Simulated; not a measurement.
# AsH2F, r2SCAN: a self-consistent calculation at fixed positions

Program: an electronic-structure code (development build), plane waves with its own PAW datasets. The system is an isolated atom, molecule or cluster in a periodic box.

## Input

Lengths are in Å, energies in eV and positions fractional. Keys for the starting density, mixing and convergence are left out.

```yaml
crystal:
  lattice:
    - [13.283685, 0.0, 0.0]
    - [0.0, 13.75919, 0.0]
    - [0.0, 0.0, 13.310844]
  atoms:
    - { symbol: As, position: [0.457711949, 0.49217405, 0.543663323] }
    - { symbol: H, position: [0.433916621, 0.457650009, 0.433031289] }
    - { symbol: F, position: [0.566083379, 0.418920869, 0.566968711] }
    - { symbol: H, position: [0.51064917, 0.581079131, 0.521648547] }
kpoints:
  mp_grid: { grid: [1, 1, 1], shift: [0.0, 0.0, 0.0] }
magnetization:
  spin_polarized: false
scf:
  occupations: { method: fermi_dirac, width: 0.0111 }
  lower_state_search: "off"
hamiltonian:
  pseudopotentials: { kind: paw }
  xc: r2scan
basis:
  ecutwfc: 500
```

## Result

- Free energy: -5705.2448 eV per cell, -1426.3112 eV per atom (its zero depends on the PAW datasets)
- Energy extrapolated to zero smearing: -5705.2448 eV per cell
- Valence electrons: 24
- k-points at the start of the run: 1
- Spin: not polarised

Electrons near each atom are the smooth valence density's integral over a sphere (radii in Å: As 1.40, H 0.66, F 0.96). The spheres may overlap, only waves up to 11 Å⁻¹ are summed, and the values aren't ionic charges.

| Atom | Electrons |
|---|---|
| As 1 | 14.64 |
| H 2 | 0.67 |
| F 3 | 6.73 |
| H 4 | 0.77 |

Long-wave Fourier components of the smooth valence density, as its integral over the cell times exp(-iG·r), in electrons:

| h k l | d, Å | Re | Im |
|---|---|---|---|
| 0 1 0 | 13.759 | -22.5 | -3.99 |
| 0 0 1 | 13.311 | -22.2 | 6.58 |
| 1 0 0 | 13.284 | -22.3 | -1.26 |
| 0 1 1 | 9.567 | 22.2 | -2.51 |
| 0 1 -1 | 9.567 | 19.4 | 9.66 |
| 1 1 0 | 9.557 | 21.9 | 5.15 |
| 1 -1 0 | 9.557 | 19.8 | -2.00 |
| 1 0 1 | 9.403 | 20.4 | -4.81 |
| 1 0 -1 | 9.403 | 20.9 | 7.35 |
| 1 1 1 | 7.763 | -21.5 | 1.43 |
| 1 1 -1 | 7.763 | -19.1 | -10.9 |
| 1 -1 1 | 7.763 | -17.0 | 6.75 |
| 1 -1 -1 | 7.763 | -19.8 | -3.43 |
| 0 2 0 | 6.880 | 18.3 | 6.86 |

This state isn't known to be the ground state.
